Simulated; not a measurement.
# Ni4Sb4Se4, r2SCAN: a self-consistent calculation at fixed positions

Program: an electronic-structure code (development build), plane waves with its own PAW datasets. The cell is a known structure type with other elements put in, at an estimated volume. It was generated, and needn't be a real material.

## Input

Lengths are in Å, energies in eV and positions fractional. Keys for the starting density, mixing and convergence are left out.

```yaml
crystal:
  lattice:
    - [6.262769, 0.0, 0.0]
    - [0.0, 6.262769, 0.0]
    - [0.0, 0.0, 6.262769]
  atoms:
    - { symbol: Ni, position: [0.2539, 0.7461, 0.2461] }
    - { symbol: Ni, position: [0.2461, 0.2539, 0.7461] }
    - { symbol: Ni, position: [0.7539, 0.7539, 0.7539] }
    - { symbol: Ni, position: [0.7461, 0.2461, 0.2539] }
    - { symbol: Sb, position: [0.12677, 0.12677, 0.12677] }
    - { symbol: Sb, position: [0.37323, 0.87323, 0.62677] }
    - { symbol: Sb, position: [0.62677, 0.37323, 0.87323] }
    - { symbol: Sb, position: [0.87323, 0.62677, 0.37323] }
    - { symbol: Se, position: [0.63232, 0.86768, 0.13232] }
    - { symbol: Se, position: [0.86768, 0.13232, 0.63232] }
    - { symbol: Se, position: [0.13232, 0.63232, 0.86768] }
    - { symbol: Se, position: [0.36768, 0.36768, 0.36768] }
kpoints:
  mp_grid: { grid: [3, 3, 3], shift: [0.0, 0.0, 0.0] }
magnetization:
  spin_polarized: false
scf:
  occupations: { method: fermi_dirac }
  lower_state_search: "off"
hamiltonian:
  pseudopotentials: { kind: paw }
  xc: r2scan
basis:
  ecutwfc: 500
```

## Result

- Free energy: -71293.4288 eV per cell, -5941.1191 eV per atom (its zero depends on the PAW datasets)
- Energy extrapolated to zero smearing: -71293.3100 eV per cell
- Valence electrons: 196
- k-points at the start of the run: 4
- Spin: not polarised

Electrons near each atom are the smooth valence density's integral over a sphere (radii in Å: Ni 1.38, Sb 1.40, Se 1.40). The spheres may overlap, only waves up to 11 Å⁻¹ are summed, and the values aren't ionic charges.

| Atom | Electrons |
|---|---|
| Ni 1 | 17.62 |
| Ni 2 | 17.62 |
| Ni 3 | 17.62 |
| Ni 4 | 17.62 |
| Sb 5 | 13.07 |
| Sb 6 | 13.07 |
| Sb 7 | 13.07 |
| Sb 8 | 13.07 |
| Se 9 | 15.05 |
| Se 10 | 15.05 |
| Se 11 | 15.05 |
| Se 12 | 15.05 |

Long-wave Fourier components of the smooth valence density, as its integral over the cell times exp(-iG·r), in electrons:

| h k l | d, Å | Re | Im |
|---|---|---|---|
| 0 1 1 | 4.428 | 0.00 | 4.96 |
| 0 1 -1 | 4.428 | 0.00 | 4.96 |
| 1 0 1 | 4.428 | 0.00 | 4.96 |
| 1 0 -1 | 4.428 | 0.00 | -4.96 |
| 1 1 0 | 4.428 | 0.00 | 4.96 |
| 1 -1 0 | 4.428 | 0.00 | 4.96 |
| 1 1 1 | 3.616 | -0.95 | -24.7 |
| 1 1 -1 | 3.616 | -0.95 | 24.7 |
| 1 -1 1 | 3.616 | -0.95 | 24.7 |
| 1 -1 -1 | 3.616 | -0.95 | -24.7 |
| 0 0 2 | 3.131 | -60.5 | 0.00 |
| 0 2 0 | 3.131 | -60.5 | 0.00 |
| 2 0 0 | 3.131 | -60.5 | 0.00 |
| 0 1 2 | 2.801 | 0.00 | -51.1 |

This state isn't known to be the ground state.
